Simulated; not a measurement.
# Mo4S8Ge, a composed functional: a self-consistent calculation at fixed positions

Program: an electronic-structure code (development build), plane waves with its own PAW datasets. The cell is a known structure type with other elements put in, at an estimated volume. It was generated, and needn't be a real material.

## Input

Lengths are in Å, energies in eV and positions fractional. Keys for the starting density, mixing and convergence are left out.

```yaml
crystal:
  lattice:
    - [0.0, 4.905577, 4.905577]
    - [4.905577, 0.0, 4.905577]
    - [4.905577, 4.905577, 0.0]
  atoms:
    - { symbol: Mo, position: [0.3974, 0.3974, 0.3974] }
    - { symbol: Mo, position: [0.8078, 0.3974, 0.3974] }
    - { symbol: Mo, position: [0.3974, 0.3974, 0.8078] }
    - { symbol: Mo, position: [0.3974, 0.8078, 0.3974] }
    - { symbol: S, position: [0.6343, 0.6343, 0.6343] }
    - { symbol: S, position: [0.0971, 0.6343, 0.6343] }
    - { symbol: S, position: [0.6343, 0.6343, 0.0971] }
    - { symbol: S, position: [0.6343, 0.0971, 0.6343] }
    - { symbol: S, position: [0.135, 0.135, 0.135] }
    - { symbol: S, position: [0.595, 0.135, 0.135] }
    - { symbol: S, position: [0.135, 0.135, 0.595] }
    - { symbol: S, position: [0.135, 0.595, 0.135] }
    - { symbol: Ge, position: [0.0, 0.0, 0.0] }
kpoints:
  mp_grid: { grid: [3, 3, 3], shift: [0.0, 0.0, 0.0] }
magnetization:
  spin_polarized: false
scf:
  occupations: { method: cold, width: 0.0103 }
  lower_state_search: "off"
hamiltonian:
  pseudopotentials: { kind: paw }
  xc: { exchange: b88, correlation: lyp }
basis:
  ecutwfc: 420
```

## Result

- Free energy: -31443.0193 eV per cell, -2418.6938 eV per atom (its zero depends on the PAW datasets)
- Energy extrapolated to zero smearing: -31443.0193 eV per cell
- Valence electrons: 118
- k-points at the start of the run: 4
- Spin: not polarised

Electrons near each atom are the smooth valence density's integral over a sphere (radii in Å: Mo 1.40, S 1.32, Ge 1.40). The spheres may overlap, only waves up to 11 Å⁻¹ are summed, and the values aren't ionic charges.

| Atom | Electrons |
|---|---|
| Mo 1 | 12.89 |
| Mo 2 | 12.89 |
| Mo 3 | 12.89 |
| Mo 4 | 12.89 |
| S 5 | 5.57 |
| S 6 | 5.57 |
| S 7 | 5.57 |
| S 8 | 5.57 |
| S 9 | 5.44 |
| S 10 | 5.44 |
| S 11 | 5.44 |
| S 12 | 5.44 |
| Ge 13 | 13.12 |

Long-wave Fourier components of the smooth valence density, as its integral over the cell times exp(-iG·r), in electrons:

| h k l | d, Å | Re | Im |
|---|---|---|---|
| 0 0 1 | 5.665 | -11.7 | -10.0 |
| 0 1 0 | 5.665 | -11.7 | -10.0 |
| 1 0 0 | 5.665 | -11.7 | -10.0 |
| 1 1 1 | 5.665 | -11.7 | 10.0 |
| 0 1 1 | 4.906 | 19.8 | 0.00 |
| 1 0 1 | 4.906 | 19.8 | 0.00 |
| 1 1 0 | 4.906 | 19.8 | 0.00 |
| 0 1 -1 | 3.469 | 13.4 | 0.00 |
| 1 0 -1 | 3.469 | 13.4 | 0.00 |
| 1 1 2 | 3.469 | 13.4 | 0.00 |
| 1 2 1 | 3.469 | 13.4 | 0.00 |
| 1 -1 0 | 3.469 | 13.4 | 0.00 |
| 2 1 1 | 3.469 | 13.4 | 0.00 |
| 0 1 2 | 2.958 | 16.4 | -10.3 |

This state isn't known to be the ground state.
